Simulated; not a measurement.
# Pt3In, r2SCAN: a self-consistent calculation at fixed positions

Program: an electronic-structure code (development build), plane waves with its own PAW datasets. The cell is a known structure type with other elements put in, at an estimated volume, with no exact symmetry. It was generated, and needn't be a real material.

## Input

Lengths are in Å, energies in eV and positions fractional. Keys for the starting density, mixing and convergence are left out.

```yaml
crystal:
  lattice:
    - [4.04340787, -0.00215344, 0.0183587]
    - [-0.00215344, 4.06361592, 0.01099898]
    - [0.0183587, 0.01099898, 4.00370497]
  atoms:
    - { symbol: Pt, position: [0.52287, 0.484729, 0.0404] }
    - { symbol: Pt, position: [0.993243, 0.494076, 0.460995] }
    - { symbol: Pt, position: [0.523758, 0.00616, 0.498178] }
    - { symbol: In, position: [0.934447, 0.948533, 0.023791] }
kpoints:
  mp_grid: { grid: [5, 5, 5], shift: [0.0, 0.5, 0.5] }
magnetization:
  spin_polarized: false
scf:
  occupations: { method: fermi_dirac }
  lower_state_search: "off"
hamiltonian:
  pseudopotentials: { kind: paw }
  xc: r2scan
basis:
  ecutwfc: 500
```

## Result

- Free energy: -43222.6546 eV per cell, -10805.6637 eV per atom (its zero depends on the PAW datasets)
- Energy extrapolated to zero smearing: -43222.6089 eV per cell
- Valence electrons: 67
- k-points at the start of the run: 63
- Spin: not polarised

Electrons near each atom are the smooth valence density's integral over a sphere (radii in Å: Pt 1.40, In 1.40). The spheres may overlap, only waves up to 11 Å⁻¹ are summed, and the values aren't ionic charges.

| Atom | Electrons |
|---|---|
| Pt 1 | 17.18 |
| Pt 2 | 17.13 |
| Pt 3 | 17.12 |
| In 4 | 11.82 |

Long-wave Fourier components of the smooth valence density, as its integral over the cell times exp(-iG·r), in electrons:

| h k l | d, Å | Re | Im |
|---|---|---|---|
| 0 1 0 | 4.064 | -4.60 | 0.68 |
| 1 0 0 | 4.043 | -4.67 | 8.30 |
| 0 0 1 | 4.003 | -4.29 | -8.19 |
| 1 -1 0 | 2.868 | -3.45 | -0.73 |
| 1 1 0 | 2.865 | -4.86 | 5.51 |
| 0 1 1 | 2.860 | -3.57 | 6.07 |
| 1 0 1 | 2.858 | -2.27 | 1.52 |
| 0 1 -1 | 2.844 | -3.56 | -1.88 |
| 1 0 -1 | 2.832 | -4.11 | 3.15 |
| 1 1 1 | 2.341 | 28.4 | 1.96 |
| 1 -1 1 | 2.334 | 28.9 | -3.00 |
| 1 -1 -1 | 2.329 | 29.6 | -1.45 |
| 1 1 -1 | 2.318 | 27.4 | 3.15 |
| 0 2 0 | 2.032 | 23.4 | 4.14 |

This state isn't known to be the ground state.
